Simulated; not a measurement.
# Ag4P6Cl2, a composed functional: a self-consistent calculation at fixed positions

Program: an electronic-structure code (development build), plane waves with its own PAW datasets. The cell is a known structure type with other elements put in, at an estimated volume. It was generated, and needn't be a real material.

## Input

Lengths are in Å, energies in eV and positions fractional. Keys for the starting density, mixing and convergence are left out.

```yaml
crystal:
  lattice:
    - [3.948426, 4.451332, 0.0]
    - [3.948426, -4.451332, 0.0]
    - [1.402665, 0.0, -7.353021]
  atoms:
    - { symbol: Ag, position: [0.149, 0.851, 0.0] }
    - { symbol: Ag, position: [0.851, 0.149, 0.5] }
    - { symbol: Ag, position: [0.638, 0.35, 0.92] }
    - { symbol: Ag, position: [0.35, 0.638, 0.42] }
    - { symbol: P, position: [0.162, 0.07, 0.682] }
    - { symbol: P, position: [0.07, 0.162, 0.182] }
    - { symbol: P, position: [0.038, 0.446, 0.962] }
    - { symbol: P, position: [0.446, 0.038, 0.462] }
    - { symbol: P, position: [0.411, 0.321, 0.24] }
    - { symbol: P, position: [0.321, 0.411, 0.74] }
    - { symbol: Cl, position: [0.598, 0.908, 0.004] }
    - { symbol: Cl, position: [0.908, 0.598, 0.504] }
kpoints:
  mp_grid: { grid: [3, 3, 3], shift: [0.5, 0.5, 0.0] }
magnetization:
  spin_polarized: false
scf:
  occupations: { method: fermi_dirac, width: 0.0487 }
  lower_state_search: "off"
hamiltonian:
  pseudopotentials: { kind: paw }
  xc: { exchange: r2scan, correlation: pbesol }
basis:
  ecutwfc: 500
```

## Result

- Free energy: -37193.3106 eV per cell, -3099.4426 eV per atom (its zero depends on the PAW datasets)
- Energy extrapolated to zero smearing: -37193.2787 eV per cell
- Valence electrons: 120
- k-points at the start of the run: 10
- Spin: not polarised

Electrons near each atom are the smooth valence density's integral over a sphere (radii in Å: Ag 1.40, P 1.39, Cl 1.28). The spheres may overlap, only waves up to 11 Å⁻¹ are summed, and the values aren't ionic charges.

| Atom | Electrons |
|---|---|
| Ag 1 | 18.07 |
| Ag 2 | 18.07 |
| Ag 3 | 18.08 |
| Ag 4 | 18.08 |
| P 5 | 4.63 |
| P 6 | 4.63 |
| P 7 | 4.71 |
| P 8 | 4.71 |
| P 9 | 4.61 |
| P 10 | 4.61 |
| Cl 11 | 6.22 |
| Cl 12 | 6.22 |

Long-wave Fourier components of the smooth valence density, as its integral over the cell times exp(-iG·r), in electrons:

| h k l | d, Å | Re | Im |
|---|---|---|---|
| 0 1 0 | 5.848 | -0.01 | -6.38 |
| 1 0 0 | 5.848 | -0.01 | -6.38 |
| 0 1 1 | 4.929 | 12.9 | 1.07 |
| 1 0 1 | 4.929 | -12.9 | -1.07 |
| 1 -1 0 | 4.451 | -15.1 | 0.00 |
| 0 1 -1 | 4.291 | -6.14 | 3.88 |
| 1 0 -1 | 4.291 | 6.14 | -3.88 |
| 1 1 0 | 3.878 | 43.7 | 2.01 |
| 1 -1 1 | 3.808 | 13.0 | -40.2 |
| 1 -1 -1 | 3.808 | -13.0 | -40.2 |
| 0 0 2 | 3.676 | 49.2 | 21.7 |
| 0 1 2 | 3.332 | 6.78 | -8.10 |
| 1 0 2 | 3.332 | 6.78 | -8.10 |
| 1 1 2 | 2.959 | 25.2 | 19.5 |

This state isn't known to be the ground state.
